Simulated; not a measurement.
# PdI2Cs2Br4, a composed functional: a self-consistent calculation at fixed positions

Program: an electronic-structure code (development build), plane waves with its own PAW datasets. The cell is strained, with displaced atoms. It was generated, and needn't be a real material.

## Input

Lengths are in Å, energies in eV and positions fractional. Keys for the starting density, mixing and convergence are left out.

```yaml
crystal:
  lattice:
    - [-4.339908, 4.339457, 4.632255]
    - [4.339053, -4.368552, 4.658644]
    - [4.100131, 4.128775, -4.659443]
  atoms:
    - { symbol: Pd, position: [0.999207, 0.99719, 0.997594] }
    - { symbol: I, position: [0.348891, 0.351377, 0.997745] }
    - { symbol: I, position: [0.647014, 0.649023, 0.001677] }
    - { symbol: Cs, position: [0.750177, 0.252688, 0.500799] }
    - { symbol: Cs, position: [0.249614, 0.750736, 0.503269] }
    - { symbol: Br, position: [0.207234, 0.203376, 0.405845] }
    - { symbol: Br, position: [0.207898, 0.799982, 0.001183] }
    - { symbol: Br, position: [0.79997, 0.799155, 0.599923] }
    - { symbol: Br, position: [0.799358, 0.202628, 0.003329] }
kpoints:
  mp_grid: { grid: [3, 3, 3], shift: [0.0, 0.5, 0.0] }
magnetization:
  spin_polarized: false
scf:
  occupations: { method: methfessel_paxton, width: 0.1201 }
  lower_state_search: "off"
hamiltonian:
  pseudopotentials: { kind: paw }
  xc:
    exchange: { pbe: { weight: 1.0, kappa: 0.693, mu: 0.2486 } }
    correlation: { pbe: { weight: 1.0, beta: 0.0474 } }
basis:
  ecutwfc: 420
```

## Result

- Free energy: -44716.3200 eV per cell, -4968.4800 eV per atom (its zero depends on the PAW datasets)
- Energy extrapolated to zero smearing: -44716.3200 eV per cell
- Valence electrons: 98
- k-points at the start of the run: 14
- Spin: not polarised

Electrons near each atom are the smooth valence density's integral over a sphere (radii in Å: Pd 1.40, I 1.40, Cs 1.40, Br 1.40). The spheres may overlap, only waves up to 11 Å⁻¹ are summed, and the values aren't ionic charges.

| Atom | Electrons |
|---|---|
| Pd 1 | 17.42 |
| I 2 | 15.02 |
| I 3 | 15.02 |
| Cs 4 | 6.67 |
| Cs 5 | 6.67 |
| Br 6 | 6.14 |
| Br 7 | 6.07 |
| Br 8 | 6.19 |
| Br 9 | 6.08 |

Long-wave Fourier components of the smooth valence density, as its integral over the cell times exp(-iG·r), in electrons:

| h k l | d, Å | Re | Im |
|---|---|---|---|
| 0 1 -1 | 6.274 | 5.44 | 0.16 |
| 1 0 -1 | 6.244 | 4.90 | -0.40 |
| 0 1 0 | 6.241 | 5.29 | 0.24 |
| 1 0 0 | 6.235 | 5.12 | -0.30 |
| 1 -1 0 | 6.147 | 34.1 | 0.03 |
| 0 0 1 | 5.808 | 33.9 | 0.46 |
| 1 1 -1 | 4.645 | 15.7 | -0.28 |
| 1 -1 1 | 4.229 | 34.4 | 0.88 |
| 1 -1 -1 | 4.215 | 34.4 | 0.14 |
| 0 2 -1 | 3.714 | 16.5 | 0.26 |
| 2 0 -1 | 3.699 | 16.1 | -0.12 |
| 1 1 -2 | 3.636 | 16.4 | -0.08 |
| 1 1 0 | 3.619 | 15.6 | 0.10 |
| 1 -2 1 | 3.579 | -4.80 | -0.37 |

This state isn't known to be the ground state.
